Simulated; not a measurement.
# As8Si4O4, PBEsol: a self-consistent calculation at fixed positions

Program: an electronic-structure code (development build), plane waves with its own PAW datasets. The cell is a known structure type with other elements put in, then strained and with its atoms displaced. It was generated, and needn't be a real material.

## Input

Lengths are in Å, energies in eV and positions fractional. Keys for the starting density, mixing and convergence are left out.

```yaml
crystal:
  lattice:
    - [5.773699, -0.003253, -0.011952]
    - [2.319817, 7.449429, 0.002152]
    - [1.190391, 1.424315, 7.659368]
  atoms:
    - { symbol: As, position: [0.430215, 0.730393, 0.101413] }
    - { symbol: As, position: [0.559314, 0.284912, 0.889921] }
    - { symbol: As, position: [0.863934, 0.87748, 0.205526] }
    - { symbol: As, position: [0.123738, 0.120881, 0.789942] }
    - { symbol: Si, position: [0.113511, 0.68804, 0.104474] }
    - { symbol: Si, position: [0.885377, 0.317228, 0.899412] }
    - { symbol: As, position: [0.275521, 0.11601, 0.32993] }
    - { symbol: As, position: [0.705779, 0.880287, 0.666405] }
    - { symbol: As, position: [0.737904, 0.334302, 0.424954] }
    - { symbol: As, position: [0.257647, 0.656041, 0.587567] }
    - { symbol: Si, position: [0.005128, 0.336334, 0.249039] }
    - { symbol: Si, position: [0.970704, 0.679631, 0.754736] }
    - { symbol: O, position: [0.114386, 0.492816, 0.222776] }
    - { symbol: O, position: [0.896669, 0.506827, 0.780665] }
    - { symbol: O, position: [0.050628, 0.698276, 0.923484] }
    - { symbol: O, position: [0.946192, 0.296187, 0.077364] }
kpoints:
  mp_grid: { grid: [4, 3, 3], shift: [0.5, 0.5, 0.5] }
magnetization:
  spin_polarized: false
scf:
  occupations: { method: fermi_dirac }
  lower_state_search: "off"
hamiltonian:
  pseudopotentials: { kind: paw }
  xc: pbesol
basis:
  ecutwfc: 420
```

## Result

- Free energy: -43213.9554 eV per cell, -2700.8722 eV per atom (its zero depends on the PAW datasets)
- Energy extrapolated to zero smearing: -43213.8003 eV per cell
- Valence electrons: 160
- k-points at the start of the run: 18
- Spin: not polarised

Electrons near each atom are the smooth valence density's integral over a sphere (radii in Å: As 1.40, Si 1.40, O 0.95). The spheres may overlap, only waves up to 11 Å⁻¹ are summed, and the values aren't ionic charges.

| Atom | Electrons |
|---|---|
| As 1 | 14.11 |
| As 2 | 14.06 |
| As 3 | 14.07 |
| As 4 | 14.01 |
| Si 5 | 7.35 |
| Si 6 | 7.51 |
| As 7 | 13.98 |
| As 8 | 14.10 |
| As 9 | 14.14 |
| As 10 | 14.08 |
| Si 11 | 7.58 |
| Si 12 | 7.92 |
| O 13 | 6.06 |
| O 14 | 6.08 |
| O 15 | 6.13 |
| O 16 | 6.13 |

Long-wave Fourier components of the smooth valence density, as its integral over the cell times exp(-iG·r), in electrons:

| h k l | d, Å | Re | Im |
|---|---|---|---|
| 0 0 1 | 7.660 | 8.66 | 1.40 |
| 0 1 0 | 7.324 | 0.65 | 0.26 |
| 0 1 1 | 5.859 | -2.65 | -0.23 |
| 1 0 0 | 5.491 | 14.8 | -0.19 |
| 1 1 0 | 5.117 | 5.58 | -0.47 |
| 0 1 -1 | 4.866 | -2.44 | 2.93 |
| 1 1 1 | 4.747 | -5.68 | 0.55 |
| 1 0 1 | 4.667 | -1.14 | -1.68 |
| 1 0 -1 | 4.283 | 8.15 | 0.13 |
| 1 -1 0 | 3.909 | -7.90 | 1.29 |
| 1 1 -1 | 3.890 | 7.43 | -0.90 |
| 0 0 2 | 3.830 | -20.4 | -1.22 |
| 0 1 2 | 3.683 | 32.9 | -0.99 |
| 0 2 0 | 3.662 | -30.4 | 1.55 |

This state isn't known to be the ground state.
